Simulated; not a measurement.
# Se12Ti3Zr3, PBE: a self-consistent calculation at fixed positions

Program: an electronic-structure code (development build), plane waves with its own PAW datasets. The cell is a slab in vacuum. It was generated, and needn't be a real material.

## Input

Lengths are in Å, energies in eV and positions fractional. Keys for the starting density, mixing and convergence are left out.

```yaml
crystal:
  lattice:
    - [6.269665, 0.0, 0.0]
    - [0.005647, -6.350913, 0.0]
    - [0.0, 0.0, 19.606109]
  atoms:
    - { symbol: Se, position: [0.258356, 0.335834, 0.04738] }
    - { symbol: Se, position: [0.249418, 0.32226, 0.238268] }
    - { symbol: Se, position: [0.26091, 0.317916, 0.434399] }
    - { symbol: Se, position: [0.739629, 0.663256, 0.049927] }
    - { symbol: Se, position: [0.747009, 0.686242, 0.24008] }
    - { symbol: Se, position: [0.760023, 0.67249, 0.429366] }
    - { symbol: Ti, position: [0.996147, 0.017456, 0.044128] }
    - { symbol: Ti, position: [0.000197, 0.987006, 0.240726] }
    - { symbol: Ti, position: [0.006945, 0.994559, 0.43375] }
    - { symbol: Se, position: [0.24611, 0.830889, 0.142499] }
    - { symbol: Se, position: [0.262915, 0.83673, 0.339912] }
    - { symbol: Se, position: [0.238688, 0.818806, 0.522651] }
    - { symbol: Se, position: [0.747666, 0.152848, 0.142387] }
    - { symbol: Se, position: [0.743567, 0.166893, 0.335691] }
    - { symbol: Se, position: [0.757274, 0.146022, 0.53123] }
    - { symbol: Zr, position: [0.005257, 0.505503, 0.144964] }
    - { symbol: Zr, position: [0.006968, 0.499781, 0.337054] }
    - { symbol: Zr, position: [0.012508, 0.489935, 0.528653] }
kpoints:
  mp_grid: { grid: [3, 3, 1], shift: [0.0, 0.0, 0.0] }
magnetization:
  spin_polarized: false
scf:
  occupations: { method: fermi_dirac }
  lower_state_search: "off"
hamiltonian:
  pseudopotentials: { kind: paw }
  xc: pbe
basis:
  ecutwfc: 420
```

## Result

- Free energy: -85695.8112 eV per cell, -4760.8784 eV per atom (its zero depends on the PAW datasets)
- Energy extrapolated to zero smearing: -85695.7268 eV per cell
- Valence electrons: 264
- k-points at the start of the run: 5
- Spin: not polarised

Electrons near each atom are the smooth valence density's integral over a sphere (radii in Å: Se 1.40, Ti 1.40, Zr 1.40). The spheres may overlap, only waves up to 11 Å⁻¹ are summed, and the values aren't ionic charges.

| Atom | Electrons |
|---|---|
| Se 1 | 14.92 |
| Se 2 | 15.07 |
| Se 3 | 15.04 |
| Se 4 | 14.89 |
| Se 5 | 15.07 |
| Se 6 | 15.06 |
| Ti 7 | 10.50 |
| Ti 8 | 10.72 |
| Ti 9 | 10.78 |
| Se 10 | 15.03 |
| Se 11 | 15.01 |
| Se 12 | 15.04 |
| Se 13 | 14.96 |
| Se 14 | 14.99 |
| Se 15 | 14.93 |
| Zr 16 | 9.99 |
| Zr 17 | 9.95 |
| Zr 18 | 9.91 |

Long-wave Fourier components of the smooth valence density, as its integral over the cell times exp(-iG·r), in electrons:

| h k l | d, Å | Re | Im |
|---|---|---|---|
| 0 0 1 | 19.606 | -33.7 | -138 |
| 0 0 2 | 9.803 | 31.8 | -15.0 |
| 0 0 3 | 6.535 | -25.0 | -30.9 |
| 0 1 0 | 6.351 | 6.78 | 1.95 |
| 1 0 0 | 6.270 | 58.2 | -1.63 |
| 0 1 1 | 6.042 | -4.58 | -4.62 |
| 0 1 -1 | 6.042 | -9.39 | 1.32 |
| 1 0 1 | 5.972 | -10.2 | -27.3 |
| 1 0 -1 | 5.972 | -9.19 | 30.7 |
| 0 1 2 | 5.330 | -2.51 | -2.72 |
| 0 1 -2 | 5.330 | -0.73 | 0.47 |
| 1 0 2 | 5.282 | 9.64 | -6.72 |
| 1 0 -2 | 5.282 | 6.66 | 1.58 |
| 0 0 4 | 4.902 | 18.6 | -24.4 |

This state isn't known to be the ground state.
